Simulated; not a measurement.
# Rh4Hg2S6, r2SCAN: a self-consistent calculation at fixed positions

Program: an electronic-structure code (development build), plane waves with its own PAW datasets. The cell is a known structure type with other elements put in, at an estimated volume. It was generated, and needn't be a real material.

## Input

Lengths are in Å, energies in eV and positions fractional. Keys for the starting density, mixing and convergence are left out.

```yaml
crystal:
  lattice:
    - [7.03318469, 0.0, 0.0]
    - [0.0, 7.03318469, 0.0]
    - [0.0, 0.0, 5.06882884]
  atoms:
    - { symbol: Rh, position: [0.0, 0.0, 0.0] }
    - { symbol: Rh, position: [0.5, 0.0, 0.0] }
    - { symbol: Rh, position: [0.0, 0.5, 0.0] }
    - { symbol: Rh, position: [0.5, 0.5, 0.0] }
    - { symbol: Hg, position: [0.33333, 0.66667, 0.3507] }
    - { symbol: Hg, position: [0.66667, 0.33333, 0.6493] }
    - { symbol: S, position: [0.8196, 0.1804, 0.2492] }
    - { symbol: S, position: [0.8196, 0.6392, 0.2492] }
    - { symbol: S, position: [0.3608, 0.1804, 0.2492] }
    - { symbol: S, position: [0.1804, 0.8196, 0.7508] }
    - { symbol: S, position: [0.6392, 0.8196, 0.7508] }
    - { symbol: S, position: [0.1804, 0.3608, 0.7508] }
kpoints:
  mp_grid: { grid: [3, 3, 4], shift: [0.0, 0.0, 0.0] }
magnetization:
  spin_polarized: false
scf:
  occupations: { method: cold, width: 0.0152 }
  lower_state_search: "off"
hamiltonian:
  pseudopotentials: { kind: paw }
  xc: r2scan
basis:
  ecutwfc: 500
```

## Result

- Free energy: -58745.6301 eV per cell, -4895.4692 eV per atom (its zero depends on the PAW datasets)
- Energy extrapolated to zero smearing: -58745.6298 eV per cell
- Valence electrons: 144
- k-points at the start of the run: 14
- Spin: not polarised

Electrons near each atom are the smooth valence density's integral over a sphere (radii in Å: Rh 1.40, Hg 1.40, S 1.32). The spheres may overlap, only waves up to 11 Å⁻¹ are summed, and the values aren't ionic charges.

| Atom | Electrons |
|---|---|
| Rh 1 | 16.19 |
| Rh 2 | 16.65 |
| Rh 3 | 16.65 |
| Rh 4 | 16.16 |
| Hg 5 | 18.63 |
| Hg 6 | 18.63 |
| S 7 | 5.32 |
| S 8 | 5.45 |
| S 9 | 5.45 |
| S 10 | 5.32 |
| S 11 | 5.45 |
| S 12 | 5.45 |

Long-wave Fourier components of the smooth valence density, as its integral over the cell times exp(-iG·r), in electrons:

| h k l | d, Å | Re | Im |
|---|---|---|---|
| 0 1 0 | 7.033 | -16.0 | 0.00 |
| 1 0 0 | 7.033 | -16.0 | 0.00 |
| 0 0 1 | 5.069 | 37.3 | 0.00 |
| 1 1 0 | 4.973 | 24.9 | 0.00 |
| 1 -1 0 | 4.973 | -14.7 | 0.00 |
| 0 1 1 | 4.112 | 22.4 | 0.00 |
| 0 1 -1 | 4.112 | -4.46 | 0.00 |
| 1 0 1 | 4.112 | -4.46 | 0.00 |
| 1 0 -1 | 4.112 | 22.4 | 0.00 |
| 1 1 1 | 3.550 | -16.6 | 0.00 |
| 1 1 -1 | 3.550 | -16.6 | 0.00 |
| 1 -1 1 | 3.550 | 21.2 | 0.00 |
| 1 -1 -1 | 3.550 | -4.77 | 0.00 |
| 0 2 0 | 3.517 | 24.6 | 0.00 |

This state isn't known to be the ground state.
